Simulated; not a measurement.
# H4I6O2K2, PBEsol: a self-consistent calculation at fixed positions

Program: an electronic-structure code (development build), plane waves with its own PAW datasets. The cell is strained, with displaced atoms. It was generated, and needn't be a real material.

## Input

Lengths are in Å, energies in eV and positions fractional. Keys for the starting density, mixing and convergence are left out.

```yaml
crystal:
  lattice:
    - [4.721914, 0.053147, 0.019565]
    - [0.115353, 9.87279, -0.101926]
    - [0.359223, -0.084082, 8.605848]
  atoms:
    - { symbol: H, position: [0.388393, 0.792277, 0.364008] }
    - { symbol: H, position: [0.899845, 0.20882, 0.866181] }
    - { symbol: H, position: [0.397836, 0.640259, 0.340469] }
    - { symbol: H, position: [0.886743, 0.346949, 0.824153] }
    - { symbol: I, position: [0.370807, 0.02448, 0.988681] }
    - { symbol: I, position: [0.873053, 0.964541, 0.507489] }
    - { symbol: O, position: [0.391994, 0.733195, 0.287367] }
    - { symbol: O, position: [0.888594, 0.264384, 0.794713] }
    - { symbol: I, position: [0.911234, 0.463852, 0.40867] }
    - { symbol: I, position: [0.416785, 0.536203, 0.889545] }
    - { symbol: K, position: [0.916323, 0.759704, 0.111886] }
    - { symbol: K, position: [0.399618, 0.229522, 0.614106] }
    - { symbol: I, position: [0.175821, 0.245057, 0.190297] }
    - { symbol: I, position: [0.647683, 0.757618, 0.691772] }
kpoints:
  mp_grid: { grid: [4, 2, 2], shift: [0.0, 0.5, 0.5] }
magnetization:
  spin_polarized: false
scf:
  occupations: { method: fermi_dirac }
  lower_state_search: "off"
hamiltonian:
  pseudopotentials: { kind: paw }
  xc: pbesol
basis:
  ecutwfc: 420
```

## Result

- Free energy: -48815.5429 eV per cell, -3486.8245 eV per atom (its zero depends on the PAW datasets)
- Energy extrapolated to zero smearing: -48815.5428 eV per cell
- Valence electrons: 136
- k-points at the start of the run: 8
- Spin: not polarised

Electrons near each atom are the smooth valence density's integral over a sphere (radii in Å: H 0.66, I 1.40, O 0.95, K 1.40). The spheres may overlap, only waves up to 11 Å⁻¹ are summed, and the values aren't ionic charges.

| Atom | Electrons |
|---|---|
| H 1 | 1.34 |
| H 2 | 1.46 |
| H 3 | 0.88 |
| H 4 | 1.41 |
| I 5 | 15.06 |
| I 6 | 15.08 |
| O 7 | 6.01 |
| O 8 | 6.23 |
| I 9 | 15.05 |
| I 10 | 15.06 |
| K 11 | 7.80 |
| K 12 | 7.81 |
| I 13 | 14.98 |
| I 14 | 15.00 |

Long-wave Fourier components of the smooth valence density, as its integral over the cell times exp(-iG·r), in electrons:

| h k l | d, Å | Re | Im |
|---|---|---|---|
| 0 1 0 | 9.869 | 1.24 | 1.07 |
| 0 0 1 | 8.603 | -0.74 | 3.50 |
| 0 1 -1 | 6.552 | 9.44 | -5.06 |
| 0 1 1 | 6.420 | -7.74 | -3.04 |
| 0 2 0 | 4.935 | -3.02 | 1.10 |
| 1 0 0 | 4.716 | -1.77 | -1.46 |
| 0 2 -1 | 4.319 | -4.62 | -19.3 |
| 0 0 2 | 4.301 | 6.06 | 2.61 |
| 1 1 0 | 4.295 | -21.1 | -15.0 |
| 0 2 1 | 4.243 | 3.01 | -14.1 |
| 1 0 1 | 4.218 | -34.4 | -51.7 |
| 1 -1 0 | 4.216 | 20.5 | 13.4 |
| 1 0 -1 | 4.057 | -3.77 | -5.76 |
| 0 1 -2 | 3.973 | 17.0 | 25.0 |

This state isn't known to be the ground state.
